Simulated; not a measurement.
# Lu2PdO3, r2SCANh: a self-consistent calculation at fixed positions

Program: an electronic-structure code (development build), plane waves with its own PAW datasets. The cell is a known structure type with other elements put in, at an estimated volume. It was generated, and needn't be a real material.

## Input

Lengths are in Å, energies in eV and positions fractional. Keys for the starting density, mixing and convergence are left out.

```yaml
crystal:
  lattice:
    - [0.0, 3.343406, 0.0]
    - [3.745294, 0.0, 0.0]
    - [1.872647, 1.671703, -6.056621]
  atoms:
    - { symbol: Lu, position: [0.355, 0.355, 0.29], spin: 0.0 }
    - { symbol: Lu, position: [0.645, 0.645, 0.71], spin: 0.0 }
    - { symbol: Pd, position: [0.0, 0.0, 0.0], spin: 1.0 }
    - { symbol: O, position: [0.0, 0.5, 0.0], spin: 0.0 }
    - { symbol: O, position: [0.16, 0.16, 0.68], spin: 0.0 }
    - { symbol: O, position: [0.84, 0.84, 0.32], spin: 0.0 }
kpoints:
  mp_grid: { grid: [3, 3, 2], shift: [0, 0, 0] }
magnetization:
  spin_polarized: true
scf:
  occupations: { method: gaussian, width: 0.0377 }
hamiltonian:
  pseudopotentials: { kind: paw }
  xc: r2scanh
basis:
  ecutwfc: 500
```

## Result

The hybrid ran on the mesh above. Its free energy and density were then corrected to a 6×5×3 mesh, by adding the change that an r2SCAN run showed between the two meshes.

- Free energy: -38178.0679 eV per cell, -6363.0113 eV per atom (its zero depends on the PAW datasets)
- Valence electrons: 86
- k-points at the start of the run: 10
- Spin: collinear
- Total spin moment of the cell: about 0.1 μB

Electrons near each atom are the smooth valence density's integral over a sphere (radii in Å: Lu 1.40, Pd 1.40, O 0.95). The spheres may overlap, only waves up to 11 Å⁻¹ are summed, and the values aren't ionic charges. The spin moments are the program's own, from other spheres that don't overlap.

| Atom | Electrons | Spin moment, μB |
|---|---|---|
| Lu 1 | 22.88 | 0.06 |
| Lu 2 | 22.88 | 0.06 |
| Pd 3 | 18.55 | 0.09 |
| O 4 | 5.93 | 0.01 |
| O 5 | 5.75 | 0.02 |
| O 6 | 5.75 | 0.02 |

Long-wave Fourier components of the smooth valence density, as its integral over the cell times exp(-iG·r), in electrons:

| h k l | d, Å | Re | Im |
|---|---|---|---|
| 0 0 1 | 6.057 | 5.79 | 0.00 |
| 0 1 0 | 3.578 | -9.51 | 0.00 |
| 0 1 1 | 3.578 | -9.51 | 0.00 |
| 1 0 0 | 3.223 | -0.06 | 0.00 |
| 1 0 1 | 3.223 | -0.06 | 0.00 |
| 0 0 2 | 3.028 | -19.7 | 0.00 |
| 0 1 2 | 2.746 | 28.2 | 0.00 |
| 0 1 -1 | 2.746 | 28.2 | 0.00 |
| 1 0 2 | 2.575 | 34.7 | 0.00 |
| 1 0 -1 | 2.575 | 34.7 | 0.00 |
| 1 1 1 | 2.494 | 44.1 | 0.00 |
| 1 -1 0 | 2.494 | 44.1 | 0.00 |
| 1 1 0 | 2.306 | -4.93 | 0.00 |
| 1 1 2 | 2.306 | -4.93 | 0.00 |

This state isn't known to be the ground state.
